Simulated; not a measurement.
# Lu2Cl2H2, r2SCAN: a self-consistent calculation at fixed positions

Program: an electronic-structure code (development build), plane waves with its own PAW datasets. The cell is a known structure type with other elements put in, then strained and with its atoms displaced. It was generated, and needn't be a real material.

## Input

Lengths are in Å, energies in eV and positions fractional. Keys for the starting density, mixing and convergence are left out.

```yaml
crystal:
  lattice:
    - [3.605026, -0.02494, 0.012871]
    - [-0.02494, 3.632804, 0.0188]
    - [0.028561, 0.041719, 7.933255]
  atoms:
    - { symbol: Lu, position: [0.748038, 0.727666, 0.383159] }
    - { symbol: Lu, position: [0.267237, 0.286161, 0.635217] }
    - { symbol: Cl, position: [0.257659, 0.199624, 0.165883] }
    - { symbol: Cl, position: [0.743377, 0.772209, 0.816774] }
    - { symbol: H, position: [0.752754, 0.246956, 0.510885] }
    - { symbol: H, position: [0.276767, 0.783878, 0.501157] }
kpoints:
  mp_grid: { grid: [5, 5, 3], shift: [0.5, 0.0, 0.0] }
magnetization:
  spin_polarized: false
scf:
  occupations: { method: gaussian, width: 0.0396 }
  lower_state_search: "off"
hamiltonian:
  pseudopotentials: { kind: paw }
  xc: r2scan
basis:
  ecutwfc: 500
```

## Result

- Free energy: -31692.7409 eV per cell, -5282.1235 eV per atom (its zero depends on the PAW datasets)
- Energy extrapolated to zero smearing: -31692.7393 eV per cell
- Valence electrons: 66
- k-points at the start of the run: 38
- Spin: not polarised

Electrons near each atom are the smooth valence density's integral over a sphere (radii in Å: Lu 1.40, Cl 1.28, H 0.66). The spheres may overlap, only waves up to 11 Å⁻¹ are summed, and the values aren't ionic charges.

| Atom | Electrons |
|---|---|
| Lu 1 | 22.97 |
| Lu 2 | 23.01 |
| Cl 3 | 6.20 |
| Cl 4 | 6.23 |
| H 5 | 0.76 |
| H 6 | 0.76 |

Long-wave Fourier components of the smooth valence density, as its integral over the cell times exp(-iG·r), in electrons:

| h k l | d, Å | Re | Im |
|---|---|---|---|
| 0 0 1 | 7.933 | -28.8 | 2.22 |
| 0 0 2 | 3.966 | -3.93 | -0.68 |
| 0 1 0 | 3.632 | -4.79 | 0.34 |
| 1 0 0 | 3.605 | -2.84 | -0.02 |
| 0 1 1 | 3.316 | 23.7 | -3.85 |
| 1 0 1 | 3.291 | 19.8 | -3.20 |
| 0 1 -1 | 3.290 | -13.0 | 0.05 |
| 1 0 -1 | 3.273 | -16.9 | -0.56 |
| 0 1 2 | 2.693 | -36.5 | 3.87 |
| 1 0 2 | 2.677 | -36.1 | 4.70 |
| 0 1 -2 | 2.665 | 35.3 | 2.19 |
| 1 0 -2 | 2.658 | 36.3 | 1.58 |
| 0 0 3 | 2.644 | 15.6 | -4.86 |
| 1 -1 0 | 2.576 | 34.9 | -0.60 |

This state isn't known to be the ground state.
